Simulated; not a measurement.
# H3SrEu, PBE: a self-consistent calculation at fixed positions

Program: an electronic-structure code (development build), plane waves with its own PAW datasets. The cell is a known structure type with other elements put in, then strained and with its atoms displaced. It was generated, and needn't be a real material.

## Input

Lengths are in Å, energies in eV and positions fractional. Keys for the starting density, mixing and convergence are left out.

```yaml
crystal:
  lattice:
    - [4.070207, -0.04122, -0.111673]
    - [-0.04122, 4.1592, 0.047298]
    - [-0.111673, 0.047298, 4.207184]
  atoms:
    - { symbol: H, position: [0.474394, 0.038873, 0.931882] }
    - { symbol: H, position: [0.946183, 0.475776, 0.925908] }
    - { symbol: H, position: [0.968249, 0.029855, 0.500502] }
    - { symbol: Sr, position: [0.056212, 0.017689, 0.044494] }
    - { symbol: Eu, position: [0.500035, 0.515996, 0.467095] }
kpoints:
  mp_grid: { grid: [5, 4, 4], shift: [0.5, 0.5, 0.0] }
magnetization:
  spin_polarized: false
scf:
  occupations: { method: fermi_dirac }
  lower_state_search: "off"
hamiltonian:
  pseudopotentials: { kind: paw }
  xc: pbe
basis:
  ecutwfc: 420
```

## Result

- Free energy: -12350.7676 eV per cell, -2470.1535 eV per atom (its zero depends on the PAW datasets)
- Energy extrapolated to zero smearing: -12350.3415 eV per cell
- Valence electrons: 30
- k-points at the start of the run: 40
- Spin: not polarised

Electrons near each atom are the smooth valence density's integral over a sphere (radii in Å: H 0.66, Sr 1.40, Eu 1.40). The spheres may overlap, only waves up to 11 Å⁻¹ are summed, and the values aren't ionic charges.

| Atom | Electrons |
|---|---|
| H 1 | 0.70 |
| H 2 | 0.66 |
| H 3 | 0.67 |
| Sr 4 | 8.46 |
| Eu 5 | 14.74 |

Long-wave Fourier components of the smooth valence density, as its integral over the cell times exp(-iG·r), in electrons:

| h k l | d, Å | Re | Im |
|---|---|---|---|
| 0 0 1 | 4.202 | -5.03 | -3.47 |
| 0 1 0 | 4.158 | -4.83 | -0.02 |
| 1 0 0 | 4.065 | -5.24 | -1.80 |
| 1 0 -1 | 3.003 | 13.3 | -2.34 |
| 0 1 1 | 2.988 | 13.3 | -0.88 |
| 1 -1 0 | 2.935 | 13.1 | -0.29 |
| 0 1 -1 | 2.924 | 12.6 | -2.20 |
| 1 1 0 | 2.879 | 12.6 | -3.15 |
| 1 0 1 | 2.846 | 11.7 | -0.69 |
| 1 -1 -1 | 2.470 | -6.23 | 0.93 |
| 1 1 -1 | 2.401 | -5.78 | 2.04 |
| 1 1 1 | 2.350 | -6.57 | -3.73 |
| 1 -1 1 | 2.347 | -5.75 | -4.99 |
| 0 0 2 | 2.101 | 9.40 | 2.06 |

This state isn't known to be the ground state.
